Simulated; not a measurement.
# Pb2, a composed functional: a self-consistent calculation at fixed positions

Program: an electronic-structure code (development build), plane waves with its own PAW datasets. The cell is a known structure type with other elements put in, at an estimated volume. It was generated, and needn't be a real material.

## Input

Lengths are in Å, energies in eV and positions fractional. Keys for the starting density, mixing and convergence are left out.

```yaml
crystal:
  lattice:
    - [3.681358, 0.0, 0.0]
    - [-1.840679, 3.188155, 0.0]
    - [0.0, 0.0, 5.911022]
  atoms:
    - { symbol: Pb, position: [0.3333, 0.6667, 0.25] }
    - { symbol: Pb, position: [0.6666, 0.3333, 0.75] }
kpoints:
  mp_grid: { grid: [4, 4, 2], shift: [0, 0, 0] }
magnetization:
  spin_polarized: false
scf:
  occupations: { method: fermi_dirac }
hamiltonian:
  pseudopotentials: { kind: paw }
  xc:
    exchange: pbe
    correlation: pbe
    exx: { coeff: 0.488, omega: 0.231 }
basis:
  ecutwfc: 420
```

## Result

The hybrid ran on the mesh above. Its free energy and density were then corrected to a 6×6×3 mesh, by adding the change that a PBE run showed between the two meshes.

- Free energy: -23826.7525 eV per cell, -11913.3762 eV per atom (its zero depends on the PAW datasets)
- Valence electrons: 28
- k-points at the start of the run: 14
- Spin: not polarised

Electrons near each atom are the smooth valence density's integral over a sphere (radii in Å: Pb 1.40). The spheres may overlap, only waves up to 11 Å⁻¹ are summed, and the values aren't ionic charges.

| Atom | Electrons |
|---|---|
| Pb 1 | 11.86 |
| Pb 2 | 11.86 |

Long-wave Fourier components of the smooth valence density, as its integral over the cell times exp(-iG·r), in electrons:

| h k l | d, Å | Re | Im |
|---|---|---|---|
| 0 1 0 | 3.188 | -7.92 | 0.00 |
| 1 0 0 | 3.188 | -7.92 | 0.00 |
| 1 -1 0 | 3.188 | -7.92 | 0.00 |
| 0 0 2 | 2.955 | -14.6 | 0.00 |
| 0 1 1 | 2.806 | 12.0 | 0.00 |
| 0 1 -1 | 2.806 | -12.0 | 0.00 |
| 1 0 1 | 2.806 | -12.0 | 0.00 |
| 1 0 -1 | 2.806 | 12.0 | 0.00 |
| 1 -1 1 | 2.806 | 12.0 | 0.00 |
| 1 -1 -1 | 2.806 | -12.0 | 0.00 |
| 0 1 2 | 2.167 | 4.93 | 0.00 |
| 0 1 -2 | 2.167 | 4.93 | 0.00 |
| 1 0 2 | 2.167 | 4.94 | 0.00 |
| 1 0 -2 | 2.167 | 4.94 | 0.00 |

This state isn't known to be the ground state.
